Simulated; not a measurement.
# IrCe2Sn8, PBE: a self-consistent calculation at fixed positions

Program: an electronic-structure code (development build), plane waves with its own PAW datasets. The cell is a known structure type with other elements put in, then strained and with its atoms displaced. It was generated, and needn't be a real material.

## Input

Lengths are in Å, energies in eV and positions fractional. Keys for the starting density, mixing and convergence are left out.

```yaml
crystal:
  lattice:
    - [4.663899, -0.055725, -0.153167]
    - [-0.055725, 4.636314, 0.084572]
    - [-0.399887, 0.2208, 12.003452]
  atoms:
    - { symbol: Ir, position: [0.990238, 0.008609, 0.501929] }
    - { symbol: Ce, position: [0.006206, 0.002554, 0.814284] }
    - { symbol: Ce, position: [0.979561, 0.976528, 0.189799] }
    - { symbol: Sn, position: [0.476721, 0.997129, 0.009062] }
    - { symbol: Sn, position: [0.986126, 0.506596, 0.005633] }
    - { symbol: Sn, position: [0.004899, 0.491245, 0.637239] }
    - { symbol: Sn, position: [0.496369, 0.022061, 0.615689] }
    - { symbol: Sn, position: [0.991582, 0.492543, 0.382023] }
    - { symbol: Sn, position: [0.524246, 0.993459, 0.386959] }
    - { symbol: Sn, position: [0.500425, 0.490067, 0.811545] }
    - { symbol: Sn, position: [0.49503, 0.531188, 0.194394] }
kpoints:
  mp_grid: { grid: [4, 4, 2], shift: [0.5, 0.0, 0.0] }
magnetization:
  spin_polarized: false
scf:
  occupations: { method: fermi_dirac }
  lower_state_search: "off"
hamiltonian:
  pseudopotentials: { kind: paw }
  xc: pbe
basis:
  ecutwfc: 420
```

## Result

- Free energy: -73283.6715 eV per cell, -6662.1520 eV per atom (its zero depends on the PAW datasets)
- Energy extrapolated to zero smearing: -73283.4876 eV per cell
- Valence electrons: 153
- k-points at the start of the run: 16
- Spin: not polarised

Electrons near each atom are the smooth valence density's integral over a sphere (radii in Å: Ir 1.40, Ce 1.40, Sn 1.40). The spheres may overlap, only waves up to 11 Å⁻¹ are summed, and the values aren't ionic charges.

| Atom | Electrons |
|---|---|
| Ir 1 | 16.18 |
| Ce 2 | 9.45 |
| Ce 3 | 9.46 |
| Sn 4 | 12.32 |
| Sn 5 | 12.31 |
| Sn 6 | 12.35 |
| Sn 7 | 12.39 |
| Sn 8 | 12.36 |
| Sn 9 | 12.44 |
| Sn 10 | 12.30 |
| Sn 11 | 12.32 |

Long-wave Fourier components of the smooth valence density, as its integral over the cell times exp(-iG·r), in electrons:

| h k l | d, Å | Re | Im |
|---|---|---|---|
| 0 0 1 | 11.978 | -10.2 | -0.04 |
| 0 0 2 | 5.989 | 10.2 | -1.52 |
| 1 0 0 | 4.655 | 7.51 | 2.22 |
| 0 1 0 | 4.633 | 7.42 | 0.24 |
| 1 0 -1 | 4.438 | -16.5 | -3.71 |
| 0 1 1 | 4.374 | -11.1 | 2.74 |
| 0 1 -1 | 4.271 | -21.0 | 4.49 |
| 1 0 1 | 4.246 | -11.2 | -1.33 |
| 0 0 3 | 3.993 | 2.68 | -3.80 |
| 1 0 -2 | 3.798 | 16.4 | 0.20 |
| 0 1 2 | 3.729 | 21.0 | -2.87 |
| 0 1 -2 | 3.603 | 19.6 | -0.61 |
| 1 0 2 | 3.564 | 12.3 | 0.29 |
| 1 -1 0 | 3.321 | -13.7 | 1.17 |

This state isn't known to be the ground state.
